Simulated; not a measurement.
# Cr3Si6, r2SCAN: a self-consistent calculation at fixed positions

Program: an electronic-structure code (development build), plane waves with its own PAW datasets. The cell matches entry 1563781 of the Crystallography Open Database, at 1.047 times its volume per atom.

## Input

Lengths are in Å, energies in eV and positions fractional. Keys for the starting density, mixing and convergence are left out.

```yaml
crystal:
  lattice:
    - [4.49693358, 0.0, 0.0]
    - [-2.24846679, 3.89445881, 0.0]
    - [0.0, 0.0, 6.46409452]
  atoms:
    - { symbol: Cr, position: [0.5, 0.5, 0.16667] }
    - { symbol: Cr, position: [0.0, 0.5, 0.83333] }
    - { symbol: Cr, position: [0.5, 0.0, 0.5] }
    - { symbol: Si, position: [0.16559, 0.33118, 0.5] }
    - { symbol: Si, position: [0.83441, 0.16559, 0.16667] }
    - { symbol: Si, position: [0.66882, 0.83441, 0.83333] }
    - { symbol: Si, position: [0.83441, 0.66882, 0.5] }
    - { symbol: Si, position: [0.16559, 0.83441, 0.16667] }
    - { symbol: Si, position: [0.33118, 0.16559, 0.83333] }
kpoints:
  mp_grid: { grid: [5, 5, 3], shift: [0.0, 0.0, 0.5] }
magnetization:
  spin_polarized: false
scf:
  occupations: { method: fermi_dirac, width: 0.0137 }
  lower_state_search: "off"
hamiltonian:
  pseudopotentials: { kind: paw }
  xc: r2scan
basis:
  ecutwfc: 500
```

## Result

- Free energy: -13984.3049 eV per cell, -1553.8117 eV per atom (its zero depends on the PAW datasets)
- Energy extrapolated to zero smearing: -13984.3049 eV per cell
- Valence electrons: 66
- k-points at the start of the run: 10
- Spin: not polarised

Electrons near each atom are the smooth valence density's integral over a sphere (radii in Å: Cr 1.40, Si 1.40). The spheres may overlap, only waves up to 11 Å⁻¹ are summed, and the values aren't ionic charges.

| Atom | Electrons |
|---|---|
| Cr 1 | 13.82 |
| Cr 2 | 13.82 |
| Cr 3 | 13.82 |
| Si 4 | 3.75 |
| Si 5 | 3.75 |
| Si 6 | 3.75 |
| Si 7 | 3.75 |
| Si 8 | 3.75 |
| Si 9 | 3.75 |

Long-wave Fourier components of the smooth valence density, as the integral over the cell of the density times exp(-iG·r), in electrons:

| h k l | d, Å | Re | Im |
|---|---|---|---|
| 0 1 0 | 3.894 | -8.93 | 0.00 |
| 1 0 0 | 3.894 | -8.93 | 0.00 |
| 1 -1 0 | 3.894 | -8.93 | 0.00 |
| 0 1 1 | 3.336 | -17.4 | 0.00 |
| 0 1 -1 | 3.336 | -17.4 | 0.00 |
| 1 0 1 | 3.336 | 8.72 | 15.1 |
| 1 0 -1 | 3.336 | 8.72 | -15.1 |
| 1 -1 1 | 3.336 | 8.72 | -15.1 |
| 1 -1 -1 | 3.336 | 8.72 | 15.1 |
| 0 1 2 | 2.487 | 15.3 | 0.00 |
| 0 1 -2 | 2.487 | 15.3 | 0.00 |
| 1 0 2 | 2.487 | -7.67 | 13.3 |
| 1 0 -2 | 2.487 | -7.67 | -13.3 |
| 1 -1 2 | 2.487 | -7.67 | -13.3 |

This state isn't known to be the ground state. Spin polarisation was switched off, and a magnetic state may lie much lower.
